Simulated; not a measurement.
# Te6Si2La6, LDA: a self-consistent calculation at fixed positions

Program: an electronic-structure code (development build), plane waves with its own PAW datasets. The cell is a slab in vacuum. It was generated, and needn't be a real material.

## Input

Lengths are in Å, energies in eV and positions fractional. Keys for the starting density, mixing and convergence are left out.

```yaml
crystal:
  lattice:
    - [8.708415, 0.0, 0.0]
    - [0.474568, -13.36393, 0.0]
    - [0.0, 0.0, 18.86894321]
  atoms:
    - { symbol: Te, position: [0.164339, 0.551645, 0.42485119] }
    - { symbol: Te, position: [0.048198, 0.056879, 0.53748586] }
    - { symbol: Si, position: [0.30935, 0.556711, 0.53672078] }
    - { symbol: Si, position: [0.882351, 0.051953, 0.41958455] }
    - { symbol: La, position: [0.096669, 0.789125, 0.47633145] }
    - { symbol: La, position: [0.106396, 0.304469, 0.47638568] }
    - { symbol: La, position: [0.793151, 0.554487, 0.49186026] }
    - { symbol: La, position: [0.401637, 0.039893, 0.45284083] }
    - { symbol: La, position: [0.696678, 0.212539, 0.58871533] }
    - { symbol: La, position: [0.730745, 0.899344, 0.59531728] }
    - { symbol: Te, position: [0.460195, 0.413431, 0.54267625] }
    - { symbol: Te, position: [0.737142, 0.904468, 0.40468273] }
    - { symbol: Te, position: [0.720896, 0.190012, 0.41752907] }
    - { symbol: Te, position: [0.468078, 0.696677, 0.54290417] }
kpoints:
  mp_grid: { grid: [2, 2, 1], shift: [0.5, 0.0, 0.0] }
magnetization:
  spin_polarized: false
scf:
  occupations: { method: fermi_dirac }
hamiltonian:
  pseudopotentials: { kind: paw }
  xc: lda
basis:
  ecutwfc: 420
```

## Result

- Free energy: -78631.5868 eV per cell, -5616.5419 eV per atom (its zero depends on the PAW datasets)
- Energy extrapolated to zero smearing: -78631.1117 eV per cell
- Valence electrons: 170
- k-points at the start of the run: 2
- Spin: not polarised

Electrons near each atom are the smooth valence density's integral over a sphere (radii in Å: Te 1.40, Si 1.40, La 1.40). The spheres may overlap, only waves up to 11 Å⁻¹ are summed, and the values aren't ionic charges.

| Atom | Electrons |
|---|---|
| Te 1 | 14.21 |
| Te 2 | 14.10 |
| Si 3 | 3.63 |
| Si 4 | 3.50 |
| La 5 | 8.11 |
| La 6 | 8.10 |
| La 7 | 8.09 |
| La 8 | 8.10 |
| La 9 | 8.12 |
| La 10 | 8.10 |
| Te 11 | 14.27 |
| Te 12 | 14.19 |
| Te 13 | 14.28 |
| Te 14 | 14.22 |

Long-wave Fourier components of the smooth valence density, as its integral over the cell times exp(-iG·r), in electrons:

| h k l | d, Å | Re | Im |
|---|---|---|---|
| 0 0 1 | 18.869 | -153 | -8.04 |
| 0 1 0 | 13.364 | 10.0 | -2.13 |
| 0 1 1 | 10.906 | -6.23 | -2.09 |
| 0 1 -1 | 10.906 | -6.14 | 5.46 |
| 0 0 2 | 9.434 | 110 | 12.5 |
| 1 0 0 | 8.703 | -4.03 | 15.2 |
| 1 0 1 | 7.903 | 5.33 | -19.1 |
| 1 0 -1 | 7.903 | 1.10 | -0.04 |
| 0 1 2 | 7.707 | -2.48 | 5.90 |
| 0 1 -2 | 7.707 | -3.48 | -6.92 |
| 1 1 0 | 7.414 | 21.4 | 28.0 |
| 1 -1 0 | 7.177 | 3.86 | 33.1 |
| 1 1 1 | 6.901 | -8.25 | -11.5 |
| 1 1 -1 | 6.901 | -32.4 | -31.3 |

This state isn't known to be the ground state.
